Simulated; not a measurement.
# CrS3K, a composed functional: a self-consistent calculation at fixed positions

Program: an electronic-structure code (development build), plane waves with its own PAW datasets. The cell is a known structure type with other elements put in, at an estimated volume. It was generated, and needn't be a real material.

## Input

Lengths are in Å, energies in eV and positions fractional. Keys for the starting density, mixing and convergence are left out.

```yaml
crystal:
  lattice:
    - [4.57419798, 0.0, 0.0]
    - [0.0, 4.57419798, 0.0]
    - [0.0, 0.0, 4.65089164]
  atoms:
    - { symbol: Cr, position: [0.5, 0.5, 0.5] }
    - { symbol: S, position: [0.5, 0.5, 0.044] }
    - { symbol: K, position: [0.0, 0.0, 0.018] }
    - { symbol: S, position: [0.5, 0.0, 0.54] }
    - { symbol: S, position: [0.0, 0.5, 0.54] }
kpoints:
  mp_grid: { grid: [4, 4, 4], shift: [0.5, 0.5, 0.5] }
magnetization:
  spin_polarized: false
scf:
  occupations: { method: fermi_dirac }
  lower_state_search: "off"
hamiltonian:
  pseudopotentials: { kind: paw }
  xc:
    exchange: { pbe: { weight: 1.0, kappa: 1.1, mu: 0.2292 } }
    correlation: pbe
basis:
  ecutwfc: 420
```

## Result

- Free energy: -7645.8491 eV per cell, -1529.1698 eV per atom (its zero depends on the PAW datasets)
- Energy extrapolated to zero smearing: -7645.7743 eV per cell
- Valence electrons: 41
- k-points at the start of the run: 6
- Spin: not polarised

Electrons near each atom are the smooth valence density's integral over a sphere (radii in Å: Cr 1.40, S 1.32, K 1.40). The spheres may overlap, only waves up to 11 Å⁻¹ are summed, and the values aren't ionic charges.

| Atom | Electrons |
|---|---|
| Cr 1 | 13.86 |
| S 2 | 5.38 |
| K 3 | 7.88 |
| S 4 | 5.34 |
| S 5 | 5.34 |

Long-wave Fourier components of the smooth valence density, as its integral over the cell times exp(-iG·r), in electrons:

| h k l | d, Å | Re | Im |
|---|---|---|---|
| 0 0 1 | 4.651 | -8.96 | 0.16 |
| 0 1 0 | 4.574 | -8.95 | 0.00 |
| 1 0 0 | 4.574 | -8.95 | 0.00 |
| 0 1 1 | 3.261 | 12.3 | 0.28 |
| 0 1 -1 | 3.261 | 12.3 | -0.28 |
| 1 0 1 | 3.261 | 12.3 | 0.28 |
| 1 0 -1 | 3.261 | 12.3 | -0.28 |
| 1 1 0 | 3.234 | 12.1 | 0.00 |
| 1 -1 0 | 3.234 | 12.1 | 0.00 |
| 1 1 1 | 2.655 | 1.86 | -2.17 |
| 1 1 -1 | 2.655 | 1.86 | 2.17 |
| 1 -1 1 | 2.655 | 1.86 | -2.17 |
| 1 -1 -1 | 2.655 | 1.86 | 2.17 |
| 0 0 2 | 2.325 | 15.0 | -2.92 |

This state isn't known to be the ground state.
